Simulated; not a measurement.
# SrMnCl3, r2SCAN: a self-consistent calculation at fixed positions

Program: an electronic-structure code (development build), plane waves with its own PAW datasets. The cell is a known structure type with other elements put in, at an estimated volume. It was generated, and needn't be a real material.

## Input

Lengths are in Å, energies in eV and positions fractional. Keys for the starting density, mixing and convergence are left out.

```yaml
crystal:
  lattice:
    - [4.77977386, 0.0, 0.0]
    - [0.0, 4.77977386, 0.0]
    - [0.0, 0.0, 4.77977386]
  atoms:
    - { symbol: Sr, position: [0.5, 0.5, 0.5] }
    - { symbol: Mn, position: [0.0, 0.0, 0.0] }
    - { symbol: Cl, position: [0.5, 0.0, 0.0] }
    - { symbol: Cl, position: [0.0, 0.5, 0.0] }
    - { symbol: Cl, position: [0.0, 0.0, 0.5] }
kpoints:
  mp_grid: { grid: [4, 4, 4], shift: [0.5, 0.5, 0.5] }
magnetization:
  spin_polarized: false
scf:
  occupations: { method: cold, width: 0.111 }
  lower_state_search: "off"
hamiltonian:
  pseudopotentials: { kind: paw }
  xc: r2scan
basis:
  ecutwfc: 500
```

## Result

- Free energy: -10716.0641 eV per cell, -2143.2128 eV per atom (its zero depends on the PAW datasets)
- Energy extrapolated to zero smearing: -10716.0641 eV per cell
- Valence electrons: 46
- k-points at the start of the run: 4
- Spin: not polarised

Electrons near each atom are the smooth valence density's integral over a sphere (radii in Å: Sr 1.40, Mn 1.40, Cl 1.28). The spheres may overlap, only waves up to 11 Å⁻¹ are summed, and the values aren't ionic charges.

| Atom | Electrons |
|---|---|
| Sr 1 | 7.87 |
| Mn 2 | 14.63 |
| Cl 3 | 6.33 |
| Cl 4 | 6.33 |
| Cl 5 | 6.33 |

Long-wave Fourier components of the smooth valence density, as its integral over the cell times exp(-iG·r), in electrons:

| h k l | d, Å | Re | Im |
|---|---|---|---|
| 0 0 1 | 4.780 | 11.4 | 0.00 |
| 0 1 0 | 4.780 | 11.4 | 0.00 |
| 1 0 0 | 4.780 | 11.4 | 0.00 |
| 0 1 1 | 3.380 | 12.3 | 0.00 |
| 0 1 -1 | 3.380 | 12.3 | 0.00 |
| 1 0 1 | 3.380 | 12.3 | 0.00 |
| 1 0 -1 | 3.380 | 12.3 | 0.00 |
| 1 1 0 | 3.380 | 12.3 | 0.00 |
| 1 -1 0 | 3.380 | 12.3 | 0.00 |
| 1 1 1 | 2.760 | -3.47 | 0.00 |
| 1 1 -1 | 2.760 | -3.47 | 0.00 |
| 1 -1 1 | 2.760 | -3.47 | 0.00 |
| 1 -1 -1 | 2.760 | -3.47 | 0.00 |
| 0 0 2 | 2.390 | 19.2 | 0.00 |

This state isn't known to be the ground state.
